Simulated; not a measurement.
# Cl5Ga2, r2SCAN: a self-consistent calculation at fixed positions

Program: an electronic-structure code (development build), plane waves with its own PAW datasets. The cell is a crystal's, with a point defect. It was generated, and needn't be a real material.

## Input

Lengths are in Å, energies in eV and positions fractional. Keys for the starting density, mixing and convergence are left out.

```yaml
crystal:
  lattice:
    - [-0.009864, 7.047972, -0.023223]
    - [6.099002, -3.532582, 0.014415]
    - [-1.906054, 3.546061, -5.836023]
  atoms:
    - { symbol: Cl, position: [0.744678, 0.006064, 0.99916] }
    - { symbol: Cl, position: [0.267632, 0.002851, 0.990312] }
    - { symbol: Cl, position: [0.690938, 0.821603, 0.438385] }
    - { symbol: Cl, position: [0.178717, 0.54868, 0.186858] }
    - { symbol: Cl, position: [0.811854, 0.443531, 0.803878] }
    - { symbol: Ga, position: [0.339647, 0.90642, 0.226545] }
    - { symbol: Ga, position: [0.662672, 0.085984, 0.768405] }
kpoints:
  mp_grid: { grid: [3, 3, 3], shift: [0.5, 0.5, 0.0] }
magnetization:
  spin_polarized: false
scf:
  occupations: { method: fermi_dirac, width: 0.0172 }
  lower_state_search: "off"
hamiltonian:
  pseudopotentials: { kind: paw }
  xc: r2scan
basis:
  ecutwfc: 500
```

## Result

- Free energy: -13005.2805 eV per cell, -1857.8972 eV per atom (its zero depends on the PAW datasets)
- Energy extrapolated to zero smearing: -13005.2763 eV per cell
- Valence electrons: 61
- k-points at the start of the run: 14
- Spin: not polarised

Electrons near each atom are the smooth valence density's integral over a sphere (radii in Å: Cl 1.28, Ga 1.40). The spheres may overlap, only waves up to 11 Å⁻¹ are summed, and the values aren't ionic charges.

| Atom | Electrons |
|---|---|
| Cl 1 | 6.21 |
| Cl 2 | 6.22 |
| Cl 3 | 6.22 |
| Cl 4 | 6.24 |
| Cl 5 | 6.24 |
| Ga 6 | 12.00 |
| Ga 7 | 12.31 |

Long-wave Fourier components of the smooth valence density, as its integral over the cell times exp(-iG·r), in electrons:

| h k l | d, Å | Re | Im |
|---|---|---|---|
| 0 0 1 | 5.823 | 13.3 | -1.71 |
| 0 1 0 | 5.792 | 22.0 | 5.15 |
| 1 -1 1 | 5.757 | -10.0 | -5.08 |
| 1 0 0 | 5.724 | -10.2 | 5.63 |
| 1 0 1 | 5.037 | -24.5 | -4.65 |
| 1 -1 0 | 5.018 | -24.4 | 4.59 |
| 0 1 -1 | 4.947 | -9.39 | -4.34 |
| 0 1 1 | 3.587 | 20.4 | -3.96 |
| 1 -1 2 | 3.544 | 22.8 | 4.83 |
| 2 -1 1 | 3.524 | 23.6 | 0.27 |
| 1 -2 1 | 3.524 | -6.12 | -0.38 |
| 1 0 -1 | 3.522 | 22.5 | -4.55 |
| 1 1 0 | 3.515 | -5.28 | 0.35 |
| 1 0 2 | 3.053 | -4.66 | 1.20 |

This state isn't known to be the ground state.
